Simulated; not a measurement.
# Ag4Y2, r2SCAN: a self-consistent calculation at fixed positions

Program: an electronic-structure code (development build), plane waves with its own PAW datasets. The cell is disordered. It was generated, and needn't be a real material.

## Input

Lengths are in Å, energies in eV and positions fractional. Keys for the starting density, mixing and convergence are left out.

```yaml
crystal:
  lattice:
    - [6.040095, -0.429349, 0.488171]
    - [-1.912461, 5.343335, 0.556594]
    - [-0.976593, 1.506866, 4.999566]
  atoms:
    - { symbol: Ag, position: [0.11238, 0.804352, 0.956575] }
    - { symbol: Ag, position: [0.69115, 0.044026, 0.667563] }
    - { symbol: Ag, position: [0.726323, 0.244437, 0.087008] }
    - { symbol: Ag, position: [0.320344, 0.618194, 0.476808] }
    - { symbol: "Y", position: [0.840758, 0.674327, 0.476006] }
    - { symbol: "Y", position: [0.250192, 0.301631, 0.110397] }
kpoints:
  mp_grid: { grid: [3, 4, 4], shift: [0.5, 0.5, 0.5] }
magnetization:
  spin_polarized: false
scf:
  occupations: { method: fermi_dirac }
  lower_state_search: "off"
hamiltonian:
  pseudopotentials: { kind: paw }
  xc: r2scan
basis:
  ecutwfc: 500
```

## Result

- Free energy: -38134.8072 eV per cell, -6355.8012 eV per atom (its zero depends on the PAW datasets)
- Energy extrapolated to zero smearing: -38134.7428 eV per cell
- Valence electrons: 98
- k-points at the start of the run: 24
- Spin: not polarised

Electrons near each atom are the smooth valence density's integral over a sphere (radii in Å: Ag 1.40, Y 1.40). The spheres may overlap, only waves up to 11 Å⁻¹ are summed, and the values aren't ionic charges.

| Atom | Electrons |
|---|---|
| Ag 1 | 18.07 |
| Ag 2 | 17.98 |
| Ag 3 | 18.09 |
| Ag 4 | 18.08 |
| Y 5 | 8.75 |
| Y 6 | 8.72 |

Long-wave Fourier components of the smooth valence density, as the integral over the cell of the density times exp(-iG·r), in electrons:

| h k l | d, Å | Re | Im |
|---|---|---|---|
| 1 0 0 | 5.584 | 1.62 | 4.85 |
| 0 0 1 | 4.818 | 3.62 | 1.55 |
| 0 1 0 | 4.797 | 3.54 | 5.08 |
| 1 -1 0 | 4.590 | -24.7 | 7.04 |
| 0 1 1 | 4.407 | 0.73 | -1.40 |
| 1 -1 -1 | 4.124 | -2.52 | -22.2 |
| 1 0 1 | 3.731 | 7.17 | -0.93 |
| 1 0 -1 | 3.570 | 20.6 | -0.48 |
| 1 1 0 | 3.107 | 24.4 | 28.9 |
| 1 1 1 | 3.038 | 1.92 | -4.50 |
| 2 -1 0 | 2.941 | 4.71 | -35.3 |
| 0 1 -1 | 2.868 | 16.0 | -27.3 |
| 1 -1 1 | 2.860 | -10.2 | -27.1 |
| 1 -2 -1 | 2.817 | -2.58 | 6.59 |

This state isn't known to be the ground state.
